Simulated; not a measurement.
# Au2YB2, PBE: a self-consistent calculation at fixed positions

Program: an electronic-structure code (development build), plane waves with its own PAW datasets. The cell is a known structure type with other elements put in, then strained and with its atoms displaced. It was generated, and needn't be a real material.

## Input

Lengths are in Å, energies in eV and positions fractional. Keys for the starting density, mixing and convergence are left out.

```yaml
crystal:
  lattice:
    - [0.001309, 3.939366, -0.004754]
    - [3.941617, 0.001309, -0.001388]
    - [1.973126, 1.976033, -4.724024]
  atoms:
    - { symbol: Au, position: [0.730178, 0.249998, 0.50316] }
    - { symbol: Au, position: [0.215807, 0.699905, 0.522441] }
    - { symbol: "Y", position: [0.971239, 0.994681, 0.027737] }
    - { symbol: B, position: [0.391601, 0.344438, 0.242795] }
    - { symbol: B, position: [0.616853, 0.667308, 0.736814] }
kpoints:
  mp_grid: { grid: [5, 5, 4], shift: [0.5, 0.0, 0.0] }
magnetization:
  spin_polarized: false
scf:
  occupations: { method: fermi_dirac, width: 0.1346 }
  lower_state_search: "off"
hamiltonian:
  pseudopotentials: { kind: paw }
  xc: pbe
basis:
  ecutwfc: 420
```

## Result

- Free energy: -30458.4012 eV per cell, -6091.6802 eV per atom (its zero depends on the PAW datasets)
- Energy extrapolated to zero smearing: -30458.3283 eV per cell
- Valence electrons: 55
- k-points at the start of the run: 51
- Spin: not polarised

Electrons near each atom are the smooth valence density's integral over a sphere (radii in Å: Au 1.40, Y 1.40, B 1.15). The spheres may overlap, only waves up to 11 Å⁻¹ are summed, and the values aren't ionic charges.

| Atom | Electrons |
|---|---|
| Au 1 | 18.30 |
| Au 2 | 18.26 |
| Y 3 | 8.90 |
| B 4 | 2.61 |
| B 5 | 2.76 |

Long-wave Fourier components of the smooth valence density, as its integral over the cell times exp(-iG·r), in electrons:

| h k l | d, Å | Re | Im |
|---|---|---|---|
| 0 0 1 | 4.721 | -23.0 | 1.11 |
| 1 0 1 | 3.639 | 4.58 | 0.00 |
| 0 1 1 | 3.638 | 5.97 | -0.80 |
| 0 1 0 | 3.636 | 0.35 | -0.40 |
| 1 0 0 | 3.632 | 4.82 | 1.43 |
| 1 1 1 | 2.787 | -13.9 | -5.12 |
| 1 -1 0 | 2.785 | -14.7 | 0.46 |
| 1 0 2 | 2.462 | 3.87 | -0.55 |
| 0 1 2 | 2.460 | 4.07 | -1.16 |
| 0 1 -1 | 2.459 | 9.40 | 1.64 |
| 1 0 -1 | 2.456 | 2.93 | 0.79 |
| 1 1 2 | 2.402 | 22.2 | 2.57 |
| 1 -1 1 | 2.400 | 21.4 | -1.38 |
| 1 1 0 | 2.398 | 20.5 | 6.64 |

This state isn't known to be the ground state.
